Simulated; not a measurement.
# SrN2C, HSE06: a self-consistent calculation at fixed positions

Program: an electronic-structure code (development build), plane waves with its own PAW datasets. The cell matches entry 2204347 of the Crystallography Open Database, at 1.039 times its volume per atom.

## Input

Lengths are in Å, energies in eV and positions fractional. Keys for the starting density, mixing and convergence are left out.

```yaml
crystal:
  lattice:
    - [2.012125, 3.4851, 0.0]
    - [-2.012125, 3.4851, 0.0]
    - [-2.012125, 1.161697, 5.073692]
  atoms:
    - { symbol: Sr, position: [0.5, 0.0, 0.5001] }
    - { symbol: "N", position: [0.082, 0.836, 0.246] }
    - { symbol: "N", position: [0.918, 0.164, 0.754] }
    - { symbol: C, position: [0.0, 0.0, 0.0] }
kpoints:
  mp_grid: { grid: [3, 4, 2], shift: [0, 0, 0] }
magnetization:
  spin_polarized: false
scf:
  occupations: { method: cold, width: 0.0234 }
hamiltonian:
  pseudopotentials: { kind: paw }
  xc: hse06
basis:
  ecutwfc: 420
```

## Result

The hybrid ran on the mesh above. Its free energy and density were then corrected to a 5×6×4 mesh, by adding the change that a PBE run showed between the two meshes.

- Free energy: -4568.8188 eV per cell, -1142.2047 eV per atom (its zero depends on the PAW datasets)
- Valence electrons: 24
- k-points at the start of the run: 14
- Spin: not polarised

Electrons near each atom are the smooth valence density's integral over a sphere (radii in Å: Sr 1.40, N 1.02, C 1.06). The spheres may overlap, only waves up to 11 Å⁻¹ are summed, and the values aren't ionic charges.

| Atom | Electrons |
|---|---|
| Sr 1 | 8.02 |
| N 2 | 5.31 |
| N 3 | 5.31 |
| C 4 | 5.10 |

Long-wave Fourier components of the smooth valence density, as the integral over the cell of the density times exp(-iG·r), in electrons:

| h k l | d, Å | Re | Im |
|---|---|---|---|
| 0 0 1 | 5.074 | -3.92 | 0.00 |
| 0 1 1 | 3.397 | 3.80 | 0.00 |
| 1 0 0 | 3.397 | 3.80 | 0.00 |
| 1 1 0 | 3.397 | 3.80 | 0.00 |
| 0 1 0 | 3.169 | 11.0 | 0.00 |
| 1 1 1 | 3.169 | 11.0 | 0.00 |
| 1 0 -1 | 3.169 | 11.0 | 0.00 |
| 1 0 1 | 2.570 | 2.67 | 0.00 |
| 1 1 -1 | 2.570 | 2.67 | 0.00 |
| 0 1 2 | 2.570 | 2.67 | 0.00 |
| 0 0 2 | 2.537 | -0.60 | 0.00 |
| 0 1 -1 | 2.293 | -6.17 | 0.00 |
| 1 0 -2 | 2.293 | -6.18 | 0.00 |
| 1 1 2 | 2.293 | -6.18 | 0.00 |

This state isn't known to be the ground state.
